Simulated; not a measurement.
# Ge4B2Li8, PBE: a self-consistent calculation at fixed positions

Program: an electronic-structure code (development build), plane waves with its own PAW datasets. The cell is a slab in vacuum. It was generated, and needn't be a real material.

## Input

Lengths are in Å, energies in eV and positions fractional. Keys for the starting density, mixing and convergence are left out.

```yaml
crystal:
  lattice:
    - [4.392926, 0.0, 0.0]
    - [-2.290133, 3.846177, 0.0]
    - [0.0, 0.0, 21.273054]
  atoms:
    - { symbol: Ge, position: [0.280388, 0.754918, 0.162685] }
    - { symbol: Ge, position: [0.103834, 0.168543, 0.436665] }
    - { symbol: Ge, position: [0.233778, 0.681085, 0.02984] }
    - { symbol: Ge, position: [0.884626, 0.09034, 0.32397] }
    - { symbol: B, position: [0.862211, 0.036648, 0.207181] }
    - { symbol: B, position: [0.622682, 0.449136, 0.493485] }
    - { symbol: Li, position: [0.657538, 0.435328, 0.232037] }
    - { symbol: Li, position: [0.387692, 0.79531, 0.54282] }
    - { symbol: Li, position: [0.637858, 0.513068, 0.107537] }
    - { symbol: Li, position: [0.343932, 0.847424, 0.410723] }
    - { symbol: Li, position: [0.863277, 0.072528, 0.078294] }
    - { symbol: Li, position: [0.587648, 0.436539, 0.376952] }
    - { symbol: Li, position: [0.298908, 0.76497, 0.266888] }
    - { symbol: Li, position: [0.015171, 0.109416, 0.564095] }
kpoints:
  mp_grid: { grid: [5, 5, 1], shift: [0.0, 0.0, 0.0] }
magnetization:
  spin_polarized: false
scf:
  occupations: { method: fermi_dirac }
  lower_state_search: "off"
hamiltonian:
  pseudopotentials: { kind: paw }
  xc: pbe
basis:
  ecutwfc: 420
```

## Result

- Free energy: -19124.2734 eV per cell, -1366.0195 eV per atom (its zero depends on the PAW datasets)
- Energy extrapolated to zero smearing: -19124.1781 eV per cell
- Valence electrons: 86
- k-points at the start of the run: 13
- Spin: not polarised

Electrons near each atom are the smooth valence density's integral over a sphere (radii in Å: Ge 1.40, B 1.15, Li 1.40). The spheres may overlap, only waves up to 11 Å⁻¹ are summed, and the values aren't ionic charges.

| Atom | Electrons |
|---|---|
| Ge 1 | 12.85 |
| Ge 2 | 12.98 |
| Ge 3 | 12.59 |
| Ge 4 | 12.88 |
| B 5 | 2.30 |
| B 6 | 2.23 |
| Li 7 | 2.75 |
| Li 8 | 2.53 |
| Li 9 | 2.78 |
| Li 10 | 2.88 |
| Li 11 | 2.79 |
| Li 12 | 3.00 |
| Li 13 | 3.01 |
| Li 14 | 2.48 |

Long-wave Fourier components of the smooth valence density, as its integral over the cell times exp(-iG·r), in electrons:

| h k l | d, Å | Re | Im |
|---|---|---|---|
| 0 0 1 | 21.273 | -5.53 | -46.0 |
| 0 0 2 | 10.636 | 10.6 | -0.85 |
| 0 0 3 | 7.091 | -0.15 | -16.4 |
| 0 0 4 | 5.318 | 0.06 | -1.24 |
| 0 0 5 | 4.255 | 7.66 | -1.90 |
| 1 -1 0 | 3.854 | -6.91 | 19.5 |
| 0 1 0 | 3.846 | 9.78 | 6.49 |
| 1 -1 1 | 3.793 | -12.8 | 2.03 |
| 1 -1 -1 | 3.793 | -35.2 | -7.39 |
| 0 1 1 | 3.785 | -9.78 | 16.8 |
| 0 1 -1 | 3.785 | -16.0 | 32.4 |
| 1 0 0 | 3.775 | 11.3 | -17.2 |
| 1 0 1 | 3.716 | -12.0 | -14.8 |
| 1 0 -1 | 3.716 | -3.77 | -3.01 |

This state isn't known to be the ground state.
